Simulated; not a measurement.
# As2Pd2SrEuSe, r2SCAN +U: a self-consistent calculation at fixed positions

Program: an electronic-structure code (development build), plane waves with its own PAW datasets. The cell is a stack of two films. It was generated, and needn't be a real material.

## Input

Lengths are in Å, energies in eV and positions fractional. Keys for the starting density, mixing and convergence are left out.

```yaml
crystal:
  lattice:
    - [4.839299, -0.117581, 0.028265]
    - [1.889036, -3.869675, 0.052108]
    - [0.045388, -0.087309, 7.873879]
  atoms:
    - { symbol: As, position: [0.601736, 0.763282, 0.129477] }
    - { symbol: As, position: [0.208387, 0.941822, 0.2875] }
    - { symbol: Pd, position: [0.975085, 0.542337, 0.342528], spin: 1.0 }
    - { symbol: Pd, position: [0.783225, 0.170261, 0.071434], spin: 1.0 }
    - { symbol: Sr, position: [0.552829, 0.237817, 0.506263] }
    - { symbol: Eu, position: [0.231456, 0.543263, 0.892831], spin: 7.0 }
    - { symbol: Se, position: [0.590365, 0.809605, 0.728257] }
kpoints:
  mp_grid: { grid: [4, 5, 3], shift: [0.5, 0.0, 0.0] }
magnetization:
  spin_polarized: true
scf:
  occupations: { method: cold, width: 0.1446 }
hamiltonian:
  pseudopotentials: { kind: paw }
  xc: r2scan
  hubbard:
    projectors: all-electron-ortho-atomic
    sites: [{ species: Eu, l: f, u_eff: 2.18 }]
basis:
  ecutwfc: 500
```

## Result

- Free energy: -41517.3768 eV per cell, -5931.0538 eV per atom (its zero depends on the PAW datasets)
- Energy extrapolated to zero smearing: -41517.3764 eV per cell
- Valence electrons: 109
- k-points at the start of the run: 30
- Spin: collinear
- Total spin moment of the cell: about 7.0 μB

Electrons near each atom are the smooth valence density's integral over a sphere (radii in Å: As 1.40, Pd 1.40, Sr 1.40, Eu 1.40, Se 1.40). The spheres may overlap, only waves up to 11 Å⁻¹ are summed, and the values aren't ionic charges. The spin moments are the program's own, from other spheres that don't overlap.

| Atom | Electrons | Spin moment, μB |
|---|---|---|
| As 1 | 14.93 | -0.01 |
| As 2 | 14.73 | 0.00 |
| Pd 3 | 17.68 | 0.00 |
| Pd 4 | 17.70 | -0.03 |
| Sr 5 | 8.33 | 0.00 |
| Eu 6 | 14.97 | 6.82 |
| Se 7 | 15.34 | -0.03 |

Eigenvalues of the Hubbard occupation matrices (spin up; spin down):

- Eu 6 4f: 0.97 0.98 0.99 0.99 0.99 0.99 0.99; 0.00 0.00 0.00 0.00 0.00 0.00 0.00

Long-wave Fourier components of the smooth valence density, as its integral over the cell times exp(-iG·r), in electrons:

| h k l | d, Å | Re | Im |
|---|---|---|---|
| 0 0 1 | 7.872 | 13.5 | -20.4 |
| 1 0 0 | 4.297 | -5.25 | 8.73 |
| 0 0 2 | 3.936 | -11.4 | 3.29 |
| 1 1 0 | 3.876 | -8.25 | -2.59 |
| 0 1 0 | 3.822 | -1.12 | 16.1 |
| 1 0 1 | 3.773 | -1.76 | -12.2 |
| 1 0 -1 | 3.771 | -5.95 | 24.8 |
| 1 1 1 | 3.509 | 1.35 | -0.87 |
| 0 1 1 | 3.468 | -1.65 | -4.39 |
| 1 1 -1 | 3.447 | 24.7 | 7.36 |
| 0 1 -1 | 3.409 | 4.40 | 5.63 |
| 1 0 2 | 2.903 | 28.1 | 29.6 |
| 1 0 -2 | 2.902 | -28.3 | -13.2 |
| 1 1 2 | 2.793 | 3.36 | 15.0 |

This state isn't known to be the ground state.
